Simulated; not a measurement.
# Cu2Ag2S2, r2SCAN50: a self-consistent calculation at fixed positions

Program: an electronic-structure code (development build), plane waves with its own PAW datasets. The cell matches entry 9011275 of the Crystallography Open Database, at 1.019 times its volume per atom.

## Input

Lengths are in Å, energies in eV and positions fractional. Keys for the starting density, mixing and convergence are left out.

```yaml
crystal:
  lattice:
    - [2.04239108, 3.3295151, 0.0]
    - [2.04239108, -3.3295151, 0.0]
    - [0.0, 0.0, -8.01760519]
  atoms:
    - { symbol: Cu, position: [0.4328, 0.5672, 0.7514], spin: 1.0 }
    - { symbol: Cu, position: [0.5672, 0.4328, 0.2514], spin: 1.0 }
    - { symbol: Ag, position: [0.995, 0.005, 0.5] }
    - { symbol: Ag, position: [0.005, 0.995, 0.0] }
    - { symbol: S, position: [0.7859, 0.2141, 0.7516] }
    - { symbol: S, position: [0.2141, 0.7859, 0.2516] }
kpoints:
  mp_grid: { grid: [3, 3, 1], shift: [0, 0, 0] }
magnetization:
  spin_polarized: true
scf:
  occupations: { method: fermi_dirac }
hamiltonian:
  pseudopotentials: { kind: paw }
  xc: r2scan50
basis:
  ecutwfc: 500
```

## Result

The hybrid ran on the mesh above. Its free energy and density were then corrected to a 5×5×3 mesh, by adding the change that an r2SCAN run showed between the two meshes.

- Free energy: -30272.7264 eV per cell, -5045.4544 eV per atom (its zero depends on the PAW datasets)
- Valence electrons: 88
- k-points at the start of the run: 4
- Spin: collinear, with every site's spin moment under 0.01 μB

Electrons near each atom are the smooth valence density's integral over a sphere (radii in Å: Cu 1.40, Ag 1.40, S 1.32). The spheres may overlap, only waves up to 11 Å⁻¹ are summed, and the values aren't ionic charges.

| Atom | Electrons |
|---|---|
| Cu 1 | 18.73 |
| Cu 2 | 18.73 |
| Ag 3 | 18.05 |
| Ag 4 | 18.05 |
| S 5 | 5.55 |
| S 6 | 5.55 |

Long-wave Fourier components of the smooth valence density, as the integral over the cell of the density times exp(-iG·r), in electrons:

| h k l | d, Å | Re | Im |
|---|---|---|---|
| 0 0 2 | 4.009 | -10.4 | 0.72 |
| 1 0 0 | 3.482 | 0.98 | 0.00 |
| 0 1 0 | 3.482 | 0.98 | 0.00 |
| 1 -1 0 | 3.329 | 41.8 | 0.00 |
| 0 1 1 | 3.194 | -6.68 | 0.88 |
| 0 1 -1 | 3.194 | 6.68 | 0.88 |
| 1 0 1 | 3.194 | 6.68 | -0.88 |
| 1 0 -1 | 3.194 | -6.68 | -0.88 |
| 1 -1 1 | 3.075 | -24.6 | -1.40 |
| 1 -1 -1 | 3.075 | 24.6 | -1.40 |
| 0 1 2 | 2.629 | 47.1 | -0.43 |
| 0 1 -2 | 2.629 | 47.1 | 0.43 |
| 1 0 2 | 2.629 | 47.1 | -0.43 |
| 1 0 -2 | 2.629 | 47.1 | 0.43 |

This state isn't known to be the ground state.
